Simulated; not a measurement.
# Pd2Cs4I12, a composed functional: a self-consistent calculation at fixed positions

Program: an electronic-structure code (development build), plane waves with its own PAW datasets. The cell is disordered. It was generated, and needn't be a real material.

## Input

Lengths are in Å, energies in eV and positions fractional. Keys for the starting density, mixing and convergence are left out.

```yaml
crystal:
  lattice:
    - [8.613565, -1.663931, 0.71884]
    - [0.146452, 9.041018, -0.683915]
    - [2.9189, 1.449608, 9.769625]
  atoms:
    - { symbol: Pd, position: [0.154941, 0.943283, 0.092269] }
    - { symbol: Pd, position: [0.639641, 0.213827, 0.274479] }
    - { symbol: Cs, position: [0.369964, 0.200101, 0.687507] }
    - { symbol: Cs, position: [0.767485, 0.612101, 0.002432] }
    - { symbol: Cs, position: [0.120756, 0.355724, 0.084023] }
    - { symbol: Cs, position: [0.872197, 0.113437, 0.508078] }
    - { symbol: I, position: [0.360483, 0.719895, 0.142556] }
    - { symbol: I, position: [0.879518, 0.313756, 0.801036] }
    - { symbol: I, position: [0.183388, 0.485177, 0.410506] }
    - { symbol: I, position: [0.935958, 0.028264, 0.932457] }
    - { symbol: I, position: [0.758735, 0.84204, 0.286875] }
    - { symbol: I, position: [0.250365, 0.732102, 0.852364] }
    - { symbol: I, position: [0.517925, 0.217107, 0.022132] }
    - { symbol: I, position: [0.622497, 0.733687, 0.71246] }
    - { symbol: I, position: [0.54878, 0.514162, 0.387344] }
    - { symbol: I, position: [0.036272, 0.768999, 0.392517] }
    - { symbol: I, position: [0.433408, 0.841741, 0.527302] }
    - { symbol: I, position: [0.066259, 0.854154, 0.672492] }
kpoints:
  mp_grid: { grid: [3, 2, 2], shift: [0.5, 0.5, 0.0] }
magnetization:
  spin_polarized: false
scf:
  occupations: { method: fermi_dirac, width: 0.101 }
  lower_state_search: "off"
hamiltonian:
  pseudopotentials: { kind: paw }
  xc: { exchange: rpbe, correlation: pbe }
basis:
  ecutwfc: 420
```

## Result

- Free energy: -126949.3312 eV per cell, -7052.7406 eV per atom (its zero depends on the PAW datasets)
- Energy extrapolated to zero smearing: -126949.0799 eV per cell
- Valence electrons: 276
- k-points at the start of the run: 6
- Spin: not polarised

Electrons near each atom are the smooth valence density's integral over a sphere (radii in Å: Pd 1.40, Cs 1.40, I 1.40). The spheres may overlap, only waves up to 11 Å⁻¹ are summed, and the values aren't ionic charges.

| Atom | Electrons |
|---|---|
| Pd 1 | 16.92 |
| Pd 2 | 16.94 |
| Cs 3 | 6.69 |
| Cs 4 | 6.72 |
| Cs 5 | 6.70 |
| Cs 6 | 6.70 |
| I 7 | 15.06 |
| I 8 | 15.11 |
| I 9 | 15.07 |
| I 10 | 15.06 |
| I 11 | 15.02 |
| I 12 | 15.04 |
| I 13 | 15.06 |
| I 14 | 15.08 |
| I 15 | 15.06 |
| I 16 | 15.02 |
| I 17 | 15.04 |
| I 18 | 15.05 |

Long-wave Fourier components of the smooth valence density, as its integral over the cell times exp(-iG·r), in electrons:

| h k l | d, Å | Re | Im |
|---|---|---|---|
| 0 0 1 | 9.630 | 1.86 | -15.0 |
| 0 1 0 | 8.831 | 20.9 | 45.0 |
| 1 0 0 | 8.120 | 1.34 | -6.92 |
| 1 0 1 | 7.657 | 13.0 | 14.5 |
| 0 1 1 | 7.025 | 15.4 | -15.2 |
| 1 -1 0 | 6.745 | -9.16 | -1.04 |
| 0 1 -1 | 6.092 | 21.1 | -34.2 |
| 1 -1 1 | 6.062 | -10.4 | -18.9 |
| 1 1 1 | 5.543 | 56.3 | -12.7 |
| 1 1 0 | 5.423 | 57.2 | 10.3 |
| 1 0 -1 | 5.357 | 7.50 | -24.7 |
| 1 -1 -1 | 5.108 | 1.08 | -11.8 |
| 1 0 2 | 4.968 | -21.5 | -10.6 |
| 0 0 2 | 4.815 | -2.07 | 18.5 |

This state isn't known to be the ground state.
